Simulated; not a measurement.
# BiLa, r2SCAN: a self-consistent calculation at fixed positions

Program: an electronic-structure code (development build), plane waves with its own PAW datasets. The cell is a known structure type with other elements put in, at an estimated volume. It was generated, and needn't be a real material.

## Input

Lengths are in Å, energies in eV and positions fractional. Keys for the starting density, mixing and convergence are left out.

```yaml
crystal:
  lattice:
    - [0.0, 3.238011, 3.238011]
    - [3.238011, 0.0, 3.238011]
    - [3.238011, 3.238011, 0.0]
  atoms:
    - { symbol: Bi, position: [0.0, 0.0, 0.0] }
    - { symbol: La, position: [0.5, 0.5, 0.5] }
kpoints:
  mp_grid: { grid: [5, 5, 5], shift: [0.0, 0.0, 0.0] }
magnetization:
  spin_polarized: false
scf:
  occupations: { method: methfessel_paxton, width: 0.075 }
  lower_state_search: "off"
hamiltonian:
  pseudopotentials: { kind: paw }
  xc: r2scan
basis:
  ecutwfc: 500
```

## Result

- Free energy: -18678.2482 eV per cell, -9339.1241 eV per atom (its zero depends on the PAW datasets)
- Energy extrapolated to zero smearing: -18678.2479 eV per cell
- Valence electrons: 26
- k-points at the start of the run: 10
- Spin: not polarised

Electrons near each atom are the smooth valence density's integral over a sphere (radii in Å: Bi 1.40, La 1.40). The spheres may overlap, only waves up to 11 Å⁻¹ are summed, and the values aren't ionic charges.

| Atom | Electrons |
|---|---|
| Bi 1 | 13.14 |
| La 2 | 8.18 |

Long-wave Fourier components of the smooth valence density, as its integral over the cell times exp(-iG·r), in electrons:

| h k l | d, Å | Re | Im |
|---|---|---|---|
| 1 1 1 | 3.739 | 4.38 | 0.00 |
| 0 0 1 | 3.739 | 4.38 | 0.00 |
| 0 1 0 | 3.739 | 4.38 | 0.00 |
| 1 0 0 | 3.739 | 4.38 | 0.00 |
| 0 1 1 | 3.238 | 13.1 | 0.00 |
| 1 0 1 | 3.238 | 13.1 | 0.00 |
| 1 1 0 | 3.238 | 13.1 | 0.00 |
| 0 1 -1 | 2.290 | 7.67 | 0.00 |
| 1 0 -1 | 2.290 | 7.67 | 0.00 |
| 1 1 2 | 2.290 | 7.67 | 0.00 |
| 1 2 1 | 2.290 | 7.67 | 0.00 |
| 1 -1 0 | 2.290 | 7.67 | 0.00 |
| 2 1 1 | 2.290 | 7.67 | 0.00 |
| 0 1 2 | 1.953 | 2.74 | 0.00 |

This state isn't known to be the ground state.
